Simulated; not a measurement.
# Ce2Os4, PBE: a self-consistent calculation at fixed positions

Program: an electronic-structure code (development build), plane waves with its own PAW datasets. The cell is strained, with displaced atoms. It was generated, and needn't be a real material.

## Input

Lengths are in Å, energies in eV and positions fractional. Keys for the starting density, mixing and convergence are left out.

```yaml
crystal:
  lattice:
    - [0.054499, 3.813818, 3.745257]
    - [3.946882, 0.011214, 3.788543]
    - [4.015918, 3.926139, -0.057822]
  atoms:
    - { symbol: Ce, position: [0.01436, 0.990404, 0.014533] }
    - { symbol: Ce, position: [0.223247, 0.240598, 0.289397] }
    - { symbol: Os, position: [0.610095, 0.592546, 0.665512] }
    - { symbol: Os, position: [0.143336, 0.634561, 0.598925] }
    - { symbol: Os, position: [0.60414, 0.639805, 0.126756] }
    - { symbol: Os, position: [0.6234, 0.099701, 0.620479] }
kpoints:
  mp_grid: { grid: [4, 4, 4], shift: [0.5, 0.5, 0.0] }
magnetization:
  spin_polarized: true
scf:
  occupations: { method: fermi_dirac, width: 0.0582 }
hamiltonian:
  pseudopotentials: { kind: paw }
  xc: pbe
basis:
  ecutwfc: 420
```

## Result

- Free energy: -58690.1941 eV per cell, -9781.6990 eV per atom (its zero depends on the PAW datasets)
- Energy extrapolated to zero smearing: -58690.1448 eV per cell
- Valence electrons: 88
- k-points at the start of the run: 32
- Spin: collinear, with every site's spin moment under 0.01 μB

Electrons near each atom are the smooth valence density's integral over a sphere (radii in Å: Ce 1.40, Os 1.40). The spheres may overlap, only waves up to 11 Å⁻¹ are summed, and the values aren't ionic charges.

| Atom | Electrons |
|---|---|
| Ce 1 | 9.46 |
| Ce 2 | 9.46 |
| Os 3 | 14.87 |
| Os 4 | 14.94 |
| Os 5 | 14.88 |
| Os 6 | 14.89 |

Long-wave Fourier components of the smooth valence density, as the integral over the cell of the density times exp(-iG·r), in electrons:

| h k l | d, Å | Re | Im |
|---|---|---|---|
| 0 0 1 | 4.560 | -10.9 | 9.35 |
| 1 1 1 | 4.468 | -8.01 | -12.0 |
| 0 1 0 | 4.456 | -8.23 | 11.0 |
| 1 0 0 | 4.387 | -11.5 | 6.10 |
| 0 1 1 | 3.953 | -0.22 | 0.88 |
| 1 0 1 | 3.862 | -3.37 | -0.61 |
| 1 1 0 | 3.795 | 3.93 | -1.49 |
| 1 1 2 | 2.807 | 7.54 | 2.88 |
| 0 1 -1 | 2.743 | 6.33 | 3.13 |
| 1 0 -1 | 2.742 | 7.09 | 5.34 |
| 1 2 1 | 2.733 | 8.19 | -6.12 |
| 1 -1 0 | 2.720 | 7.16 | 2.46 |
| 2 1 1 | 2.672 | 6.82 | 2.60 |
| 0 1 2 | 2.398 | 15.2 | 9.88 |

This state isn't known to be the ground state. An open f shell has many self-consistent states, and a run often ends in a higher one.
